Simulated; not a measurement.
# Gd4In2Ge4, PBE: a self-consistent calculation at fixed positions

Program: an electronic-structure code (development build), plane waves with its own PAW datasets. The cell is disordered. It was generated, and needn't be a real material.

## Input

Lengths are in Å, energies in eV and positions fractional. Keys for the starting density, mixing and convergence are left out.

```yaml
crystal:
  lattice:
    - [7.334743, 0.235957, 0.19779]
    - [-0.132999, 6.394817, -0.689388]
    - [1.866195, -0.328274, 5.536308]
  atoms:
    - { symbol: Gd, position: [0.174009, 0.983388, 0.087435] }
    - { symbol: Gd, position: [0.697289, 0.656746, 0.009129] }
    - { symbol: Gd, position: [0.86021, 0.433199, 0.388573] }
    - { symbol: Gd, position: [0.40213, 0.367312, 0.770039] }
    - { symbol: In, position: [0.01561, 0.832289, 0.60796] }
    - { symbol: In, position: [0.446545, 0.783618, 0.562397] }
    - { symbol: Ge, position: [0.661227, 0.05985, 0.851888] }
    - { symbol: Ge, position: [0.757977, 0.988901, 0.390946] }
    - { symbol: Ge, position: [0.079899, 0.226744, 0.624473] }
    - { symbol: Ge, position: [0.273301, 0.538348, 0.304708] }
kpoints:
  mp_grid: { grid: [3, 3, 4], shift: [0.0, 0.0, 0.5] }
magnetization:
  spin_polarized: false
scf:
  occupations: { method: fermi_dirac }
  lower_state_search: "off"
hamiltonian:
  pseudopotentials: { kind: paw }
  xc: pbe
basis:
  ecutwfc: 420
```

## Result

- Free energy: -65678.2589 eV per cell, -6567.8259 eV per atom (its zero depends on the PAW datasets)
- Energy extrapolated to zero smearing: -65676.6115 eV per cell
- Valence electrons: 154
- k-points at the start of the run: 18
- Spin: not polarised

Electrons near each atom are the smooth valence density's integral over a sphere (radii in Å: Gd 1.40, In 1.40, Ge 1.40). The spheres may overlap, only waves up to 11 Å⁻¹ are summed, and the values aren't ionic charges.

| Atom | Electrons |
|---|---|
| Gd 1 | 15.87 |
| Gd 2 | 15.93 |
| Gd 3 | 15.94 |
| Gd 4 | 15.90 |
| In 5 | 11.74 |
| In 6 | 11.67 |
| Ge 7 | 12.90 |
| Ge 8 | 13.06 |
| Ge 9 | 12.92 |
| Ge 10 | 12.95 |

Long-wave Fourier components of the smooth valence density, as its integral over the cell times exp(-iG·r), in electrons:

| h k l | d, Å | Re | Im |
|---|---|---|---|
| 1 0 0 | 6.881 | 3.11 | 3.90 |
| 0 1 0 | 6.331 | 4.15 | 4.26 |
| 0 0 1 | 5.411 | -15.4 | 6.62 |
| 1 0 1 | 5.230 | -14.1 | -12.6 |
| 1 1 0 | 4.829 | 2.22 | -0.93 |
| 0 1 -1 | 4.529 | -6.59 | -5.25 |
| 1 -1 0 | 4.505 | 16.3 | 13.7 |
| 1 -1 1 | 4.290 | 19.3 | -10.1 |
| 1 1 1 | 3.816 | -15.9 | -7.36 |
| 0 1 1 | 3.794 | 18.9 | 12.5 |
| 1 0 -1 | 3.676 | -18.5 | 14.0 |
| 2 0 1 | 3.509 | -13.8 | 5.75 |
| 2 0 0 | 3.441 | -18.5 | -4.72 |
| 1 1 -1 | 3.422 | 7.52 | 0.48 |

This state isn't known to be the ground state.
